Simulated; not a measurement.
# Cl5CdTi2, r2SCAN +U: a self-consistent calculation at fixed positions

Program: an electronic-structure code (development build), plane waves with its own PAW datasets. The cell is a crystal's, with a point defect. It was generated, and needn't be a real material.

## Input

Lengths are in Å, energies in eV and positions fractional. Keys for the starting density, mixing and convergence are left out.

```yaml
crystal:
  lattice:
    - [6.224226, 0.102066, -0.077137]
    - [-3.023721, 5.280762, 0.00877]
    - [-3.156192, 1.693427, 6.110544]
  symmetry: { detect: false, time_reversal: true }
  atoms:
    - { symbol: Cl, position: [0.732601, 0.931043, 0.213875] }
    - { symbol: Cl, position: [0.057669, 0.529994, 0.233511] }
    - { symbol: Cl, position: [0.461317, 0.259993, 0.279419] }
    - { symbol: Cl, position: [0.267356, 0.052891, 0.754712] }
    - { symbol: Cl, position: [0.90996, 0.431231, 0.754561] }
    - { symbol: Cd, position: [0.551736, 0.728541, 0.757742] }
    - { symbol: Ti, position: [0.311991, 0.656709, 0.007631], spin: 1.0 }
    - { symbol: Ti, position: [0.659485, 0.322755, 0.994923], spin: 1.0 }
kpoints:
  mp_grid: { grid: [4, 4, 3], shift: [0.0, 0.5, 0.0] }
magnetization:
  spin_polarized: true
scf:
  occupations: { method: fermi_dirac }
  lower_state_search: standard
hamiltonian:
  pseudopotentials: { kind: paw }
  xc: r2scan
  hubbard:
    projectors: all-electron-ortho-atomic
    sites: [{ species: Ti, l: d, u_eff: 4.71 }]
total_charge: 1
basis:
  ecutwfc: 500
```

## Result

- Free energy: -18705.7754 eV per cell, -2338.2219 eV per atom (its zero depends on the PAW datasets)
- Energy extrapolated to zero smearing: -18705.7754 eV per cell
- Valence electrons: 78
- k-points at the start of the run: 24
- Spin: collinear
- Total spin moment of the cell: about 0.0 μB

Electrons near each atom are the smooth valence density's integral over a sphere (radii in Å: Cl 1.28, Cd 1.40, Ti 1.40). The spheres may overlap, only waves up to 11 Å⁻¹ are summed, and the values aren't ionic charges. The spin moments are the program's own, from other spheres that don't overlap.

| Atom | Electrons | Spin moment, μB |
|---|---|---|
| Cl 1 | 6.26 | 0.00 |
| Cl 2 | 6.28 | -0.01 |
| Cl 3 | 6.17 | 0.00 |
| Cl 4 | 6.25 | -0.01 |
| Cl 5 | 6.23 | 0.01 |
| Cd 6 | 18.70 | 0.00 |
| Ti 7 | 10.64 | 0.86 |
| Ti 8 | 10.67 | -0.84 |

Long-wave Fourier components of the smooth valence density, as its integral over the cell times exp(-iG·r), in electrons:

| h k l | d, Å | Re | Im |
|---|---|---|---|
| 0 0 1 | 6.080 | 22.4 | 11.8 |
| 1 0 0 | 5.185 | -21.6 | 4.36 |
| 0 1 0 | 5.130 | -12.4 | 9.98 |
| 1 -1 -1 | 5.108 | -2.85 | -2.84 |
| 1 0 -1 | 4.734 | -6.38 | 11.8 |
| 0 1 1 | 4.581 | -22.3 | 0.49 |
| 1 -1 0 | 4.550 | -8.32 | 9.51 |
| 0 1 -1 | 3.483 | 5.07 | 2.76 |
| 1 -1 -2 | 3.483 | -13.3 | -10.7 |
| 1 0 1 | 3.453 | -8.53 | -9.71 |
| 1 1 0 | 3.130 | 2.62 | -9.16 |
| 2 -1 -1 | 3.110 | -5.29 | 8.57 |
| 1 0 -2 | 3.070 | 3.69 | -1.22 |
| 1 -2 -1 | 3.042 | -0.22 | -7.81 |

This state isn't known to be the ground state.
